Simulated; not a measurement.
# K2Au2S2, HSE06: a self-consistent calculation at fixed positions

Program: an electronic-structure code (development build), plane waves with its own PAW datasets. The cell matches entry 1510204 of the Crystallography Open Database, at 0.994 times its volume per atom.

## Input

Lengths are in Å, energies in eV and positions fractional. Keys for the starting density, mixing and convergence are left out.

```yaml
crystal:
  lattice:
    - [3.145133, 3.91645, 0.0]
    - [3.145133, -3.91645, 0.0]
    - [0.0, 0.0, -6.505796]
  atoms:
    - { symbol: K, position: [0.373, 0.627, 0.75] }
    - { symbol: K, position: [0.627, 0.373, 0.25] }
    - { symbol: Au, position: [0.0, 0.0, 0.0] }
    - { symbol: Au, position: [0.0, 0.0, 0.5] }
    - { symbol: S, position: [0.792, 0.208, 0.75] }
    - { symbol: S, position: [0.208, 0.792, 0.25] }
kpoints:
  mp_grid: { grid: [2, 2, 2], shift: [0, 0, 0] }
magnetization:
  spin_polarized: false
scf:
  occupations: { method: fermi_dirac }
hamiltonian:
  pseudopotentials: { kind: paw }
  xc: hse06
total_charge: -2
basis:
  ecutwfc: 420
```

## Result

The hybrid ran on the mesh above. Its free energy and density were then corrected to a 4×4×3 mesh, by adding the change that a PBE run showed between the two meshes.

- Free energy: -31172.8459 eV per cell, -5195.4743 eV per atom (its zero depends on the PAW datasets)
- Valence electrons: 70
- k-points at the start of the run: 6
- Spin: not polarised

Electrons near each atom are the smooth valence density's integral over a sphere (radii in Å: K 1.40, Au 1.40, S 1.32). The spheres may overlap, only waves up to 11 Å⁻¹ are summed, and the values aren't ionic charges.

| Atom | Electrons |
|---|---|
| K 1 | 7.92 |
| K 2 | 7.92 |
| Au 3 | 18.14 |
| Au 4 | 18.14 |
| S 5 | 5.61 |
| S 6 | 5.61 |

Long-wave Fourier components of the smooth valence density, as its integral over the cell times exp(-iG·r), in electrons:

| h k l | d, Å | Re | Im |
|---|---|---|---|
| 0 1 0 | 4.905 | 24.2 | 0.00 |
| 1 0 0 | 4.905 | 24.2 | 0.00 |
| 1 -1 0 | 3.916 | 21.5 | 0.00 |
| 1 0 1 | 3.916 | 1.54 | 0.00 |
| 1 0 -1 | 3.916 | -1.54 | 0.00 |
| 0 1 1 | 3.916 | -1.54 | 0.00 |
| 0 1 -1 | 3.916 | 1.54 | 0.00 |
| 1 -1 1 | 3.355 | -13.9 | 0.00 |
| 1 -1 -1 | 3.355 | 13.9 | 0.00 |
| 0 0 2 | 3.253 | 8.13 | 0.00 |
| 1 1 0 | 3.145 | 40.2 | 0.00 |
| 0 1 2 | 2.711 | 26.5 | 0.00 |
| 0 1 -2 | 2.711 | 26.5 | 0.00 |
| 1 0 2 | 2.711 | 26.5 | 0.00 |

This state isn't known to be the ground state.
